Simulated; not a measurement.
# K2P6RhNa, r2SCAN with spin-orbit coupling: a self-consistent calculation at fixed positions

Program: an electronic-structure code (development build), plane waves with its own PAW datasets. The cell is a known structure type with other elements put in, at an estimated volume. It was generated, and needn't be a real material.

## Input

Lengths are in Å, energies in eV and positions fractional. Keys for the starting density, mixing and convergence are left out.

```yaml
crystal:
  lattice:
    - [0.0, 4.441334, 4.441334]
    - [4.441334, 0.0, 4.441334]
    - [4.441334, 4.441334, 0.0]
  atoms:
    - { symbol: K, position: [0.25, 0.25, 0.25] }
    - { symbol: K, position: [0.75, 0.75, 0.75] }
    - { symbol: P, position: [0.762, 0.238, 0.238] }
    - { symbol: P, position: [0.238, 0.762, 0.238] }
    - { symbol: P, position: [0.238, 0.762, 0.762] }
    - { symbol: P, position: [0.762, 0.238, 0.762] }
    - { symbol: P, position: [0.238, 0.238, 0.762] }
    - { symbol: P, position: [0.762, 0.762, 0.238] }
    - { symbol: Rh, position: [0.0, 0.0, 0.0] }
    - { symbol: Na, position: [0.5, 0.5, 0.5] }
kpoints:
  mp_grid: { grid: [4, 4, 4], shift: [0.0, 0.0, 0.0] }
magnetization:
  noncollinear: true
  spin_orbit: true
scf:
  occupations: { method: fermi_dirac }
hamiltonian:
  pseudopotentials: { kind: paw_fr }
  xc: r2scan
basis:
  ecutwfc: 500
```

## Result

- Free energy: -15526.2734 eV per cell, -1552.6273 eV per atom (its zero depends on the PAW datasets)
- Energy extrapolated to zero smearing: -15526.1481 eV per cell
- Valence electrons: 74
- k-points at the start of the run: 8
- Spin: spinor wavefunctions, with every site's spin moment under 0.01 μB

Electrons near each atom are the smooth valence density's integral over a sphere (radii in Å: K 1.40, P 1.39, Rh 1.40, Na 1.40). The spheres may overlap, only waves up to 11 Å⁻¹ are summed, and the values aren't ionic charges.

| Atom | Electrons |
|---|---|
| K 1 | 7.98 |
| K 2 | 7.98 |
| P 3 | 4.65 |
| P 4 | 4.65 |
| P 5 | 4.65 |
| P 6 | 4.65 |
| P 7 | 4.65 |
| P 8 | 4.65 |
| Rh 9 | 17.98 |
| Na 10 | 9.33 |

Long-wave Fourier components of the smooth valence density, as its integral over the cell times exp(-iG·r), in electrons:

| h k l | d, Å | Re | Im |
|---|---|---|---|
| 0 0 1 | 5.128 | 7.86 | 0.00 |
| 0 1 0 | 5.128 | 7.86 | 0.00 |
| 1 0 0 | 5.128 | 7.86 | 0.00 |
| 1 1 1 | 5.128 | 7.86 | 0.00 |
| 0 1 1 | 4.441 | 14.1 | 0.00 |
| 1 0 1 | 4.441 | 14.1 | 0.00 |
| 1 1 0 | 4.441 | 14.1 | 0.00 |
| 0 1 -1 | 3.140 | 24.6 | 0.00 |
| 1 0 -1 | 3.140 | 24.6 | 0.00 |
| 1 1 2 | 3.140 | 24.6 | 0.00 |
| 1 2 1 | 3.140 | 24.6 | 0.00 |
| 1 -1 0 | 3.140 | 24.6 | 0.00 |
| 2 1 1 | 3.140 | 24.6 | 0.00 |
| 0 1 2 | 2.678 | 3.27 | 0.00 |

This state isn't known to be the ground state.
